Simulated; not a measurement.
# Pr2Sb2, a composed functional: a self-consistent calculation at fixed positions

Program: an electronic-structure code (development build), plane waves with its own PAW datasets. The cell is a slab in vacuum. It was generated, and needn't be a real material.

## Input

Lengths are in Å, energies in eV and positions fractional. Keys for the starting density, mixing and convergence are left out.

```yaml
crystal:
  lattice:
    - [4.312413, 0.0, 0.0]
    - [2.154745, 3.737241, 0.0]
    - [0.0, 0.0, 22.24700606]
  atoms:
    - { symbol: Pr, position: [0.274392, 0.22639, 0.46731006] }
    - { symbol: Pr, position: [0.595619, 0.563787, 0.61792612] }
    - { symbol: Sb, position: [0.577383, 0.585617, 0.38207388] }
    - { symbol: Sb, position: [0.922233, 0.912647, 0.53892105] }
kpoints:
  mp_grid: { grid: [5, 5, 1], shift: [0.0, 0.0, 0.0] }
magnetization:
  spin_polarized: false
scf:
  occupations: { method: fermi_dirac }
hamiltonian:
  pseudopotentials: { kind: paw }
  xc: { exchange: r2scan, correlation: pbe }
efield:
  axis: 3
  dipole_correction: true
basis:
  ecutwfc: 500
```

## Result

- Free energy: -26891.2661 eV per cell, -6722.8165 eV per atom (its zero depends on the PAW datasets)
- Energy extrapolated to zero smearing: -26890.9310 eV per cell
- Valence electrons: 56
- k-points at the start of the run: 13
- Spin: not polarised

Electrons near each atom are the smooth valence density's integral over a sphere (radii in Å: Pr 1.40, Sb 1.40). The spheres may overlap, only waves up to 11 Å⁻¹ are summed, and the values aren't ionic charges.

| Atom | Electrons |
|---|---|
| Pr 1 | 10.46 |
| Pr 2 | 10.40 |
| Sb 3 | 13.03 |
| Sb 4 | 13.46 |

Long-wave Fourier components of the smooth valence density, as its integral over the cell times exp(-iG·r), in electrons:

| h k l | d, Å | Re | Im |
|---|---|---|---|
| 0 0 1 | 22.247 | -47.2 | -0.47 |
| 0 0 2 | 11.123 | 26.1 | 0.39 |
| 0 0 3 | 7.416 | -4.29 | 0.78 |
| 0 0 4 | 5.562 | -8.27 | -3.00 |
| 0 0 5 | 4.449 | 8.76 | 5.32 |
| 0 1 0 | 3.737 | -5.46 | 6.50 |
| 1 0 0 | 3.736 | -6.95 | 6.73 |
| 1 1 0 | 3.735 | 7.42 | -5.80 |
| 0 0 6 | 3.708 | -1.44 | -6.55 |
| 0 1 1 | 3.686 | 0.67 | -0.81 |
| 0 1 -1 | 3.686 | 2.75 | -7.91 |
| 1 0 1 | 3.684 | 1.21 | 0.31 |
| 1 0 -1 | 3.684 | 5.28 | -9.12 |
| 1 1 1 | 3.683 | -9.12 | 3.85 |

This state isn't known to be the ground state.
